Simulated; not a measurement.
# Os2LuSi2FeC2N2S2, a composed functional: a self-consistent calculation at fixed positions

Program: an electronic-structure code (development build), plane waves with its own PAW datasets. The cell is a stack of two films. It was generated, and needn't be a real material.

## Input

Lengths are in Å, energies in eV and positions fractional. Keys for the starting density, mixing and convergence are left out.

```yaml
crystal:
  lattice:
    - [3.900514, -0.060177, 0.139955]
    - [1.869686, 5.247698, 0.212939]
    - [0.354882, 0.270746, 9.396534]
  atoms:
    - { symbol: Os, position: [0.50632, 0.121884, 0.098748] }
    - { symbol: Os, position: [0.926695, 0.265381, 0.298537] }
    - { symbol: Lu, position: [0.225586, 0.690076, 0.195617] }
    - { symbol: Si, position: [0.527003, 0.059864, 0.345199] }
    - { symbol: Si, position: [0.895681, 0.317303, 0.046659] }
    - { symbol: Fe, position: [0.353089, 0.597524, 0.70043] }
    - { symbol: C, position: [0.622128, 0.05016, 0.573055] }
    - { symbol: C, position: [0.062187, 0.152224, 0.83259] }
    - { symbol: "N", position: [0.523238, 0.263166, 0.596273] }
    - { symbol: "N", position: [0.197388, 0.921766, 0.805315] }
    - { symbol: S, position: [0.772947, 0.736563, 0.546736] }
    - { symbol: S, position: [0.928878, 0.458078, 0.850199] }
kpoints:
  mp_grid: { grid: [5, 4, 2], shift: [0.5, 0.5, 0.5] }
magnetization:
  spin_polarized: false
scf:
  occupations: { method: cold, width: 0.0803 }
  lower_state_search: "off"
hamiltonian:
  pseudopotentials: { kind: paw }
  xc: { exchange: r2scan, correlation: pbe }
basis:
  ecutwfc: 500
```

## Result

- Free energy: -46371.7362 eV per cell, -3864.3113 eV per atom (its zero depends on the PAW datasets)
- Energy extrapolated to zero smearing: -46371.7336 eV per cell
- Valence electrons: 111
- k-points at the start of the run: 20
- Spin: not polarised

Electrons near each atom are the smooth valence density's integral over a sphere (radii in Å: Os 1.40, Lu 1.40, Si 1.40, Fe 1.40, C 1.06, N 1.02, S 1.32). The spheres may overlap, only waves up to 11 Å⁻¹ are summed, and the values aren't ionic charges.

| Atom | Electrons |
|---|---|
| Os 1 | 15.26 |
| Os 2 | 15.17 |
| Lu 3 | 22.74 |
| Si 4 | 4.24 |
| Si 5 | 4.81 |
| Fe 6 | 15.71 |
| C 7 | 4.92 |
| C 8 | 4.61 |
| N 9 | 5.39 |
| N 10 | 5.16 |
| S 11 | 5.68 |
| S 12 | 6.07 |

Long-wave Fourier components of the smooth valence density, as its integral over the cell times exp(-iG·r), in electrons:

| h k l | d, Å | Re | Im |
|---|---|---|---|
| 0 0 1 | 9.366 | 6.56 | -16.7 |
| 0 1 0 | 5.269 | -6.02 | -0.31 |
| 0 1 1 | 4.710 | -0.72 | -8.18 |
| 0 0 2 | 4.683 | -31.8 | -24.5 |
| 0 1 -1 | 4.483 | 8.99 | 4.52 |
| 1 0 0 | 3.691 | -4.70 | -19.7 |
| 1 1 0 | 3.611 | 20.8 | 9.23 |
| 0 1 2 | 3.605 | 27.9 | -10.1 |
| 1 0 1 | 3.495 | -0.24 | -18.2 |
| 1 1 1 | 3.474 | 2.63 | -1.30 |
| 0 1 -2 | 3.405 | 1.54 | -16.2 |
| 1 0 -1 | 3.376 | 2.94 | 0.02 |
| 1 1 -1 | 3.272 | -4.42 | 2.73 |
| 0 0 3 | 3.122 | -8.15 | 4.53 |

This state isn't known to be the ground state.
